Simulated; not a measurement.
# Cs2H2, a composed functional: a self-consistent calculation at fixed positions

Program: an electronic-structure code (development build), plane waves with its own PAW datasets. The cell is strained, with displaced atoms. It was generated, and needn't be a real material.

## Input

Lengths are in Å, energies in eV and positions fractional. Keys for the starting density, mixing and convergence are left out.

```yaml
crystal:
  lattice:
    - [-3.257646, -0.08655, 3.249493]
    - [3.311381, 0.01961, 3.303228]
    - [0.10616, 6.378455, -0.06694]
  atoms:
    - { symbol: Cs, position: [0.041518, 0.003149, 0.018446] }
    - { symbol: Cs, position: [0.567262, 0.474723, 0.479932] }
    - { symbol: H, position: [0.985735, 0.051894, 0.495739] }
    - { symbol: H, position: [0.58624, 0.447646, 0.016677] }
kpoints:
  mp_grid: { grid: [3, 2, 2], shift: [0, 0, 0] }
magnetization:
  spin_polarized: false
scf:
  occupations: { method: fermi_dirac, width: 0.0135 }
hamiltonian:
  pseudopotentials: { kind: paw }
  xc: { preset: r2scan0, exx: 0.054 }
basis:
  ecutwfc: 500
```

## Result

The hybrid ran on the mesh above. Its free energy and density were then corrected to a 4×4×3 mesh, by adding the change that an r2SCAN run showed between the two meshes.

- Free energy: -11404.7367 eV per cell, -2851.1842 eV per atom (its zero depends on the PAW datasets)
- Valence electrons: 20
- k-points at the start of the run: 8
- Spin: not polarised

Electrons near each atom are the smooth valence density's integral over a sphere (radii in Å: Cs 1.40, H 0.66). The spheres may overlap, only waves up to 11 Å⁻¹ are summed, and the values aren't ionic charges.

| Atom | Electrons |
|---|---|
| Cs 1 | 6.68 |
| Cs 2 | 6.68 |
| H 3 | 0.60 |
| H 4 | 0.60 |

Long-wave Fourier components of the smooth valence density, as its integral over the cell times exp(-iG·r), in electrons:

| h k l | d, Å | Re | Im |
|---|---|---|---|
| 0 0 1 | 6.375 | 0.00 | -1.76 |
| 0 1 0 | 4.677 | 0.07 | -1.68 |
| 1 0 0 | 4.599 | 0.44 | 1.48 |
| 1 0 -1 | 3.799 | 6.10 | -2.53 |
| 0 1 1 | 3.786 | 6.51 | 0.70 |
| 0 1 -1 | 3.756 | 6.71 | 0.47 |
| 1 0 1 | 3.664 | 6.07 | -2.26 |
| 1 -1 0 | 3.283 | 7.96 | -3.16 |
| 1 1 0 | 3.276 | 8.68 | -2.33 |
| 0 0 2 | 3.187 | 8.41 | -0.08 |
| 1 -1 -1 | 2.959 | 0.48 | 0.61 |
| 1 1 -1 | 2.939 | 0.20 | 0.74 |
| 1 1 1 | 2.889 | -0.21 | -0.77 |
| 1 -1 1 | 2.880 | -0.19 | -0.78 |

This state isn't known to be the ground state.
